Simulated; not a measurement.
# As3Sn4, a composed functional: a self-consistent calculation at fixed positions

Program: an electronic-structure code (development build), plane waves with its own PAW datasets. The cell is strained, with displaced atoms. It was generated, and needn't be a real material.

## Input

Lengths are in Å, energies in eV and positions fractional. Keys for the starting density, mixing and convergence are left out.

```yaml
crystal:
  lattice:
    - [0.685252, -4.026277, -0.024621]
    - [0.015231, 2.051904, -3.509176]
    - [12.322458, 0.004803, -0.050104]
  atoms:
    - { symbol: As, position: [0.01046, 0.002004, 0.997397] }
    - { symbol: Sn, position: [0.722705, 0.861595, 0.430266] }
    - { symbol: Sn, position: [0.264917, 0.136236, 0.576657] }
    - { symbol: Sn, position: [0.439066, 0.725417, 0.8597] }
    - { symbol: Sn, position: [0.566678, 0.295084, 0.138546] }
    - { symbol: As, position: [0.150263, 0.569152, 0.286999] }
    - { symbol: As, position: [0.864094, 0.442389, 0.707776] }
kpoints:
  mp_grid: { grid: [3, 3, 1], shift: [0, 0, 0] }
magnetization:
  spin_polarized: false
scf:
  occupations: { method: gaussian, width: 0.0161 }
hamiltonian:
  pseudopotentials: { kind: paw }
  xc: { exchange: pbesol, correlation: pbesol, exx: { coeff: 0.441 } }
basis:
  ecutwfc: 420
```

## Result

The hybrid ran on the mesh above. Its free energy and density were then corrected to a 5×5×2 mesh, by adding the change that a PBEsol run showed between the two meshes.

- Free energy: -38480.8311 eV per cell, -5497.2616 eV per atom (its zero depends on the PAW datasets)
- Valence electrons: 101
- k-points at the start of the run: 5
- Spin: not polarised

Electrons near each atom are the smooth valence density's integral over a sphere (radii in Å: As 1.40, Sn 1.40). The spheres may overlap, only waves up to 11 Å⁻¹ are summed, and the values aren't ionic charges.

| Atom | Electrons |
|---|---|
| As 1 | 14.00 |
| Sn 2 | 12.16 |
| Sn 3 | 12.21 |
| Sn 4 | 12.05 |
| Sn 5 | 12.04 |
| As 6 | 13.93 |
| As 7 | 13.97 |

Long-wave Fourier components of the smooth valence density, as its integral over the cell times exp(-iG·r), in electrons:

| h k l | d, Å | Re | Im |
|---|---|---|---|
| 0 0 1 | 12.082 | 0.52 | 0.73 |
| 0 0 2 | 6.041 | -0.01 | -1.00 |
| 0 0 3 | 4.027 | 6.64 | 1.35 |
| 1 0 1 | 3.541 | -4.14 | 0.28 |
| 0 1 0 | 3.520 | -1.32 | 0.92 |
| 1 -1 0 | 3.504 | 0.58 | -0.18 |
| 1 0 0 | 3.487 | 5.49 | -1.14 |
| 0 1 1 | 3.479 | 3.62 | 0.80 |
| 1 -1 1 | 3.452 | 5.27 | -1.15 |
| 1 0 2 | 3.315 | 1.40 | -0.32 |
| 0 1 -1 | 3.288 | 2.05 | -1.31 |
| 1 -1 -1 | 3.284 | 0.24 | -1.01 |
| 0 1 2 | 3.190 | 4.31 | 1.12 |
| 1 0 -1 | 3.188 | 2.45 | -1.60 |

This state isn't known to be the ground state.
